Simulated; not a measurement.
# AlTe, a composed functional: a self-consistent calculation at fixed positions

Program: an electronic-structure code (development build), plane waves with its own PAW datasets. The cell is a known structure type with other elements put in, at an estimated volume. It was generated, and needn't be a real material.

## Input

Lengths are in Å, energies in eV and positions fractional. Keys for the starting density, mixing and convergence are left out.

```yaml
crystal:
  lattice:
    - [0.0, 2.88816, 2.88816]
    - [2.88816, 0.0, 2.88816]
    - [2.88816, 2.88816, 0.0]
  atoms:
    - { symbol: Al, position: [0.0, 0.0, 0.0] }
    - { symbol: Te, position: [0.25, 0.25, 0.25] }
kpoints:
  mp_grid: { grid: [5, 5, 5], shift: [0.0, 0.0, 0.0] }
magnetization:
  spin_polarized: false
scf:
  occupations: { method: fermi_dirac }
  lower_state_search: "off"
hamiltonian:
  pseudopotentials: { kind: paw }
  xc: { exchange: { slater: 0.34, b88: 0.66 }, correlation: pbe }
basis:
  ecutwfc: 420
```

## Result

- Free energy: -7447.4019 eV per cell, -3723.7010 eV per atom (its zero depends on the PAW datasets)
- Energy extrapolated to zero smearing: -7447.3708 eV per cell
- Valence electrons: 19
- k-points at the start of the run: 10
- Spin: not polarised

Electrons near each atom are the smooth valence density's integral over a sphere (radii in Å: Al 1.40, Te 1.40). The spheres may overlap, only waves up to 11 Å⁻¹ are summed, and the values aren't ionic charges.

| Atom | Electrons |
|---|---|
| Al 1 | 2.45 |
| Te 2 | 14.42 |

Long-wave Fourier components of the smooth valence density, as its integral over the cell times exp(-iG·r), in electrons:

| h k l | d, Å | Re | Im |
|---|---|---|---|
| 0 1 0 | 3.335 | 0.72 | -10.2 |
| 1 0 0 | 3.335 | 0.72 | -10.2 |
| 0 0 1 | 3.335 | 0.72 | -10.2 |
| 1 1 1 | 3.335 | 0.72 | 10.2 |
| 0 1 1 | 2.888 | -8.67 | 0.00 |
| 1 0 1 | 2.888 | -8.67 | 0.00 |
| 1 1 0 | 2.888 | -8.67 | 0.00 |
| 1 -1 0 | 2.042 | 6.07 | 0.00 |
| 0 1 -1 | 2.042 | 6.07 | 0.00 |
| 1 0 -1 | 2.042 | 6.07 | 0.00 |
| 1 2 1 | 2.042 | 6.07 | 0.00 |
| 2 1 1 | 2.042 | 6.07 | 0.00 |
| 1 1 2 | 2.042 | 6.07 | 0.00 |
| 0 2 1 | 1.742 | -0.20 | 4.84 |

This state isn't known to be the ground state.
